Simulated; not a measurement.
# AgIH, r2SCAN: a self-consistent calculation at fixed positions

Program: an electronic-structure code (development build), plane waves with its own PAW datasets. The system is an isolated atom, molecule or cluster in a periodic box.

## Input

Lengths are in Å, energies in eV and positions fractional. Keys for the starting density, mixing and convergence are left out.

```yaml
crystal:
  lattice:
    - [12.810748, 0.0, 0.0]
    - [0.0, 12.810748, 0.0]
    - [0.0, 0.0, 12.810748]
  atoms:
    - { symbol: Ag, position: [0.5, 0.5, 0.5] }
    - { symbol: I, position: [0.684686153, 0.5, 0.628122421] }
    - { symbol: H, position: [0.391475043, 0.5, 0.575287075] }
kpoints:
  mp_grid: { grid: [1, 1, 1], shift: [0.0, 0.0, 0.0] }
magnetization:
  spin_polarized: true
scf:
  occupations: { method: fermi_dirac }
hamiltonian:
  pseudopotentials: { kind: paw }
  xc: r2scan
basis:
  ecutwfc: 500
```

## Result

- Free energy: -15145.1442 eV per cell, -5048.3814 eV per atom (its zero depends on the PAW datasets)
- Energy extrapolated to zero smearing: -15145.1337 eV per cell
- Valence electrons: 37
- k-points at the start of the run: 1
- Spin: collinear
- Total spin moment of the cell: about 1.0 μB

Electrons near each atom are the smooth valence density's integral over a sphere (radii in Å: Ag 1.40, I 1.40, H 0.66). The spheres may overlap, only waves up to 11 Å⁻¹ are summed, and the values aren't ionic charges. The spin moments are the program's own, from other spheres that don't overlap.

| Atom | Electrons | Spin moment, μB |
|---|---|---|
| Ag 1 | 17.90 | 0.12 |
| I 2 | 14.99 | 0.28 |
| H 3 | 0.58 | 0.19 |

Long-wave Fourier components of the smooth valence density, as its integral over the cell times exp(-iG·r), in electrons:

| h k l | d, Å | Re | Im |
|---|---|---|---|
| 0 0 1 | 12.811 | -30.7 | 12.5 |
| 0 1 0 | 12.811 | -35.9 | 0.00 |
| 1 0 0 | 12.811 | -25.7 | 14.6 |
| 0 1 1 | 9.059 | 29.9 | -12.1 |
| 0 1 -1 | 9.059 | 29.9 | 12.1 |
| 1 0 1 | 9.059 | 12.7 | -14.7 |
| 1 0 -1 | 9.059 | 33.3 | -4.54 |
| 1 1 0 | 9.059 | 25.0 | -14.1 |
| 1 -1 0 | 9.059 | 25.0 | -14.1 |
| 1 1 1 | 7.396 | -12.4 | 14.2 |
| 1 1 -1 | 7.396 | -32.3 | 4.39 |
| 1 -1 1 | 7.396 | -12.4 | 14.2 |
| 1 -1 -1 | 7.396 | -32.3 | 4.39 |
| 0 0 2 | 6.405 | 17.1 | -15.9 |

This state isn't known to be the ground state.
